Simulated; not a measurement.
# Fe4Ge2O8, PBE +U: a self-consistent calculation at fixed positions

Program: an electronic-structure code (development build), plane waves with its own PAW datasets. The cell is a known structure type with other elements put in, at an estimated volume. It was generated, and needn't be a real material.

## Input

Lengths are in Å, energies in eV and positions fractional. Keys for the starting density, mixing and convergence are left out.

```yaml
crystal:
  lattice:
    - [0.0, 4.00991067, 4.00991067]
    - [4.00991067, 0.0, 4.00991067]
    - [4.00991067, 4.00991067, 0.0]
  atoms:
    - { symbol: Fe, position: [0.5, 0.5, 0.5], spin: 4.0 }
    - { symbol: Fe, position: [0.0, 0.5, 0.5], spin: 4.0 }
    - { symbol: Fe, position: [0.5, 0.5, 0.0], spin: 4.0 }
    - { symbol: Fe, position: [0.5, 0.0, 0.5], spin: 4.0 }
    - { symbol: Ge, position: [0.125, 0.125, 0.125], spin: 0.0 }
    - { symbol: Ge, position: [0.875, 0.875, 0.875], spin: 0.0 }
    - { symbol: O, position: [0.2434, 0.2434, 0.2434], spin: 0.0 }
    - { symbol: O, position: [0.2302, 0.7566, 0.7566], spin: 0.0 }
    - { symbol: O, position: [0.2434, 0.2434, 0.7698], spin: 0.0 }
    - { symbol: O, position: [0.7566, 0.2302, 0.7566], spin: 0.0 }
    - { symbol: O, position: [0.7698, 0.2434, 0.2434], spin: 0.0 }
    - { symbol: O, position: [0.7566, 0.7566, 0.7566], spin: 0.0 }
    - { symbol: O, position: [0.2434, 0.7698, 0.2434], spin: 0.0 }
    - { symbol: O, position: [0.7566, 0.7566, 0.2302], spin: 0.0 }
kpoints:
  mp_grid: { grid: [4, 4, 4], shift: [0.0, 0.0, 0.0] }
magnetization:
  spin_polarized: true
scf:
  occupations: { method: fermi_dirac, width: 0.0597 }
  lower_state_search: full
hamiltonian:
  pseudopotentials: { kind: paw }
  xc: pbe
  hubbard:
    projectors: all-electron-ortho-atomic
    sites: [{ species: Fe, l: d, u_eff: 4.06 }]
total_charge: 1
basis:
  ecutwfc: 420
```

## Result

- Free energy: -31054.0509 eV per cell, -2218.1465 eV per atom (its zero depends on the PAW datasets)
- Energy extrapolated to zero smearing: -31054.0503 eV per cell
- Valence electrons: 139
- k-points at the start of the run: 36 (the crystal's symmetry wasn't imposed)
- Spin: collinear
- Total spin moment of the cell: about 9.0 μB

Electrons near each atom are the smooth valence density's integral over a sphere (radii in Å: Fe 1.40, Ge 1.40, O 0.95). The spheres may overlap, only waves up to 11 Å⁻¹ are summed, and the values aren't ionic charges. The spin moments are the program's own, from other spheres that don't overlap.

| Atom | Electrons | Spin moment, μB |
|---|---|---|
| Fe 1 | 15.79 | -3.37 |
| Fe 2 | 15.56 | 3.90 |
| Fe 3 | 15.76 | 3.49 |
| Fe 4 | 15.76 | 3.49 |
| Ge 5 | 16.49 | 0.01 |
| Ge 6 | 16.49 | 0.01 |
| O 7 | 5.94 | 0.15 |
| O 8 | 5.95 | 0.05 |
| O 9 | 5.94 | 0.08 |
| O 10 | 5.94 | 0.08 |
| O 11 | 5.95 | 0.05 |
| O 12 | 5.94 | 0.15 |
| O 13 | 5.94 | 0.08 |
| O 14 | 5.94 | 0.08 |

Long-wave Fourier components of the smooth valence density, as its integral over the cell times exp(-iG·r), in electrons:

| h k l | d, Å | Re | Im |
|---|---|---|---|
| 0 0 1 | 4.630 | -8.02 | 0.00 |
| 0 1 0 | 4.630 | -8.02 | 0.00 |
| 1 0 0 | 4.630 | -8.27 | 0.00 |
| 1 1 1 | 4.630 | 7.98 | 0.00 |
| 0 1 1 | 4.010 | -0.13 | 0.00 |
| 1 0 1 | 4.010 | 0.16 | 0.00 |
| 1 1 0 | 4.010 | 0.16 | 0.00 |
| 0 1 -1 | 2.835 | 18.6 | 0.00 |
| 1 0 -1 | 2.835 | 18.9 | 0.00 |
| 1 1 2 | 2.835 | -18.5 | 0.00 |
| 1 2 1 | 2.835 | -18.5 | 0.00 |
| 1 -1 0 | 2.835 | 18.9 | 0.00 |
| 2 1 1 | 2.835 | -18.8 | 0.00 |
| 0 1 2 | 2.418 | -32.1 | 0.00 |

This state isn't known to be the ground state.
